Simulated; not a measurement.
# Pd4In4Sr4, a composed functional: a self-consistent calculation at fixed positions

Program: an electronic-structure code (development build), plane waves with its own PAW datasets. The cell is a known structure type with other elements put in, at an estimated volume. It was generated, and needn't be a real material.

## Input

Lengths are in Å, energies in eV and positions fractional. Keys for the starting density, mixing and convergence are left out.

```yaml
crystal:
  lattice:
    - [7.391761, 0.0, 0.0]
    - [0.0, 4.439118, 0.0]
    - [0.0, 0.0, 8.484279]
  atoms:
    - { symbol: Pd, position: [0.2702, 0.25, 0.3759] }
    - { symbol: Pd, position: [0.2298, 0.75, 0.8759] }
    - { symbol: Pd, position: [0.7702, 0.25, 0.1241] }
    - { symbol: Pd, position: [0.7298, 0.75, 0.6241] }
    - { symbol: In, position: [0.1484, 0.25, 0.065] }
    - { symbol: In, position: [0.3516, 0.75, 0.565] }
    - { symbol: In, position: [0.6484, 0.25, 0.435] }
    - { symbol: In, position: [0.8516, 0.75, 0.935] }
    - { symbol: Sr, position: [0.0291, 0.25, 0.6787] }
    - { symbol: Sr, position: [0.4709, 0.75, 0.1787] }
    - { symbol: Sr, position: [0.5291, 0.25, 0.8213] }
    - { symbol: Sr, position: [0.9709, 0.75, 0.3213] }
kpoints:
  mp_grid: { grid: [3, 4, 2], shift: [0.5, 0.0, 0.0] }
magnetization:
  spin_polarized: false
scf:
  occupations: { method: fermi_dirac, width: 0.0226 }
  lower_state_search: "off"
hamiltonian:
  pseudopotentials: { kind: paw }
  xc: { exchange: { rpw86: 0.8, rpbe: 0.2 }, correlation: lyp }
basis:
  ecutwfc: 420
```

## Result

- Free energy: -64874.4962 eV per cell, -5406.2080 eV per atom (its zero depends on the PAW datasets)
- Energy extrapolated to zero smearing: -64874.4893 eV per cell
- Valence electrons: 164
- k-points at the start of the run: 12
- Spin: not polarised

Electrons near each atom are the smooth valence density's integral over a sphere (radii in Å: Pd 1.40, In 1.40, Sr 1.40). The spheres may overlap, only waves up to 11 Å⁻¹ are summed, and the values aren't ionic charges.

| Atom | Electrons |
|---|---|
| Pd 1 | 17.38 |
| Pd 2 | 17.38 |
| Pd 3 | 17.38 |
| Pd 4 | 17.38 |
| In 5 | 11.63 |
| In 6 | 11.63 |
| In 7 | 11.63 |
| In 8 | 11.63 |
| Sr 9 | 8.14 |
| Sr 10 | 8.14 |
| Sr 11 | 8.14 |
| Sr 12 | 8.14 |

Long-wave Fourier components of the smooth valence density, as its integral over the cell times exp(-iG·r), in electrons:

| h k l | d, Å | Re | Im |
|---|---|---|---|
| 1 0 1 | 5.573 | 16.5 | 0.00 |
| 1 0 -1 | 5.573 | 16.5 | 0.00 |
| 0 0 2 | 4.242 | 10.9 | 0.00 |
| 0 1 1 | 3.933 | -32.1 | 0.00 |
| 0 1 -1 | 3.933 | 32.1 | 0.00 |
| 2 0 0 | 3.696 | -41.2 | 0.00 |
| 1 0 2 | 3.679 | 29.3 | 0.00 |
| 1 0 -2 | 3.679 | -29.3 | 0.00 |
| 1 1 1 | 3.472 | 13.2 | 0.00 |
| 1 1 -1 | 3.472 | 13.2 | 0.00 |
| 1 -1 1 | 3.472 | -13.2 | 0.00 |
| 1 -1 -1 | 3.472 | -13.2 | 0.00 |
| 2 0 1 | 3.388 | 3.07 | 0.00 |
| 2 0 -1 | 3.388 | -3.07 | 0.00 |

This state isn't known to be the ground state.
